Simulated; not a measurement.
# HgF2Pt6, PBE: a self-consistent calculation at fixed positions

Program: an electronic-structure code (development build), plane waves with its own PAW datasets. The cell is a known structure type with other elements put in, at an estimated volume. It was generated, and needn't be a real material.

## Input

Lengths are in Å, energies in eV and positions fractional. Keys for the starting density, mixing and convergence are left out.

```yaml
crystal:
  lattice:
    - [5.240946, 0.0, 0.0]
    - [-2.620473, 4.538796, 0.0]
    - [0.0, 0.0, 5.38693]
  atoms:
    - { symbol: Hg, position: [0.0, 0.0, 0.0] }
    - { symbol: F, position: [0.3333, 0.6667, 0.5] }
    - { symbol: F, position: [0.6667, 0.3333, 0.5] }
    - { symbol: Pt, position: [0.38, 0.0, 0.2955] }
    - { symbol: Pt, position: [0.0, 0.38, 0.2955] }
    - { symbol: Pt, position: [0.62, 0.62, 0.2955] }
    - { symbol: Pt, position: [0.0, 0.62, 0.7045] }
    - { symbol: Pt, position: [0.62, 0.0, 0.7045] }
    - { symbol: Pt, position: [0.38, 0.38, 0.7045] }
kpoints:
  mp_grid: { grid: [4, 4, 4], shift: [0.0, 0.0, 0.5] }
magnetization:
  spin_polarized: false
scf:
  occupations: { method: fermi_dirac }
  lower_state_search: "off"
hamiltonian:
  pseudopotentials: { kind: paw }
  xc: pbe
basis:
  ecutwfc: 420
```

## Result

- Free energy: -90542.3746 eV per cell, -10060.2638 eV per atom (its zero depends on the PAW datasets)
- Energy extrapolated to zero smearing: -90542.2011 eV per cell
- Valence electrons: 142
- k-points at the start of the run: 20
- Spin: not polarised

Electrons near each atom are the smooth valence density's integral over a sphere (radii in Å: Hg 1.40, F 0.96, Pt 1.40). The spheres may overlap, only waves up to 11 Å⁻¹ are summed, and the values aren't ionic charges.

| Atom | Electrons |
|---|---|
| Hg 1 | 19.11 |
| F 2 | 7.17 |
| F 3 | 7.17 |
| Pt 4 | 17.38 |
| Pt 5 | 17.38 |
| Pt 6 | 17.38 |
| Pt 7 | 17.38 |
| Pt 8 | 17.38 |
| Pt 9 | 17.38 |

Long-wave Fourier components of the smooth valence density, as its integral over the cell times exp(-iG·r), in electrons:

| h k l | d, Å | Re | Im |
|---|---|---|---|
| 0 0 1 | 5.387 | -21.1 | 0.00 |
| 0 1 0 | 4.539 | -3.04 | 0.00 |
| 1 0 0 | 4.539 | -3.04 | 0.00 |
| 1 -1 0 | 4.539 | -3.05 | 0.00 |
| 0 1 1 | 3.471 | 22.4 | 0.00 |
| 0 1 -1 | 3.471 | 22.4 | 0.00 |
| 1 0 1 | 3.471 | 22.4 | 0.00 |
| 1 0 -1 | 3.471 | 22.4 | 0.00 |
| 1 -1 1 | 3.471 | 22.5 | 0.00 |
| 1 -1 -1 | 3.471 | 22.5 | 0.00 |
| 0 0 2 | 2.693 | -28.0 | 0.00 |
| 1 1 0 | 2.620 | -5.82 | 0.00 |
| 2 -1 0 | 2.620 | -5.82 | 0.00 |
| 1 -2 0 | 2.620 | -5.82 | 0.00 |

This state isn't known to be the ground state.
